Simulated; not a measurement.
# Pd2EuGe2, a composed functional: a self-consistent calculation at fixed positions

Program: an electronic-structure code (development build), plane waves with its own PAW datasets. The cell is a known structure type with other elements put in, at an estimated volume. It was generated, and needn't be a real material.

## Input

Lengths are in Å, energies in eV and positions fractional. Keys for the starting density, mixing and convergence are left out.

```yaml
crystal:
  lattice:
    - [0.0, 4.355154, 0.0]
    - [4.355154, 0.0, 0.0]
    - [2.177577, 2.177577, -5.058664]
  atoms:
    - { symbol: Pd, position: [0.75, 0.25, 0.5] }
    - { symbol: Pd, position: [0.25, 0.75, 0.5] }
    - { symbol: Eu, position: [0.0, 0.0, 0.0] }
    - { symbol: Ge, position: [0.39, 0.39, 0.22] }
    - { symbol: Ge, position: [0.61, 0.61, 0.78] }
kpoints:
  mp_grid: { grid: [5, 5, 4], shift: [0.5, 0.5, 0.5] }
magnetization:
  spin_polarized: false
scf:
  occupations: { method: fermi_dirac }
  lower_state_search: "off"
hamiltonian:
  pseudopotentials: { kind: paw }
  xc:
    exchange: { pbe: { weight: 1.0, kappa: 0.895, mu: 0.218 } }
    correlation: pbesol
basis:
  ecutwfc: 420
```

## Result

- Free energy: -31342.4698 eV per cell, -6268.4940 eV per atom (its zero depends on the PAW datasets)
- Energy extrapolated to zero smearing: -31342.0133 eV per cell
- Valence electrons: 81
- k-points at the start of the run: 30
- Spin: not polarised

Electrons near each atom are the smooth valence density's integral over a sphere (radii in Å: Pd 1.40, Eu 1.40, Ge 1.40). The spheres may overlap, only waves up to 11 Å⁻¹ are summed, and the values aren't ionic charges.

| Atom | Electrons |
|---|---|
| Pd 1 | 17.36 |
| Pd 2 | 17.36 |
| Eu 3 | 14.72 |
| Ge 4 | 13.26 |
| Ge 5 | 13.26 |

Long-wave Fourier components of the smooth valence density, as its integral over the cell times exp(-iG·r), in electrons:

| h k l | d, Å | Re | Im |
|---|---|---|---|
| 0 0 1 | 5.059 | -12.7 | 0.00 |
| 0 1 0 | 4.000 | -5.27 | 0.00 |
| 0 1 1 | 4.000 | -5.27 | 0.00 |
| 1 0 0 | 4.000 | -5.27 | 0.00 |
| 1 0 1 | 4.000 | -5.27 | 0.00 |
| 1 1 1 | 3.080 | 5.62 | 0.00 |
| 1 -1 0 | 3.080 | 5.62 | 0.00 |
| 0 1 2 | 2.667 | 17.2 | 0.00 |
| 0 1 -1 | 2.667 | 17.2 | 0.00 |
| 1 0 2 | 2.667 | 17.2 | 0.00 |
| 1 0 -1 | 2.667 | 17.2 | 0.00 |
| 1 1 0 | 2.631 | 32.6 | 0.00 |
| 1 1 2 | 2.631 | 32.6 | 0.00 |
| 1 -1 1 | 2.631 | 32.6 | 0.00 |

This state isn't known to be the ground state.
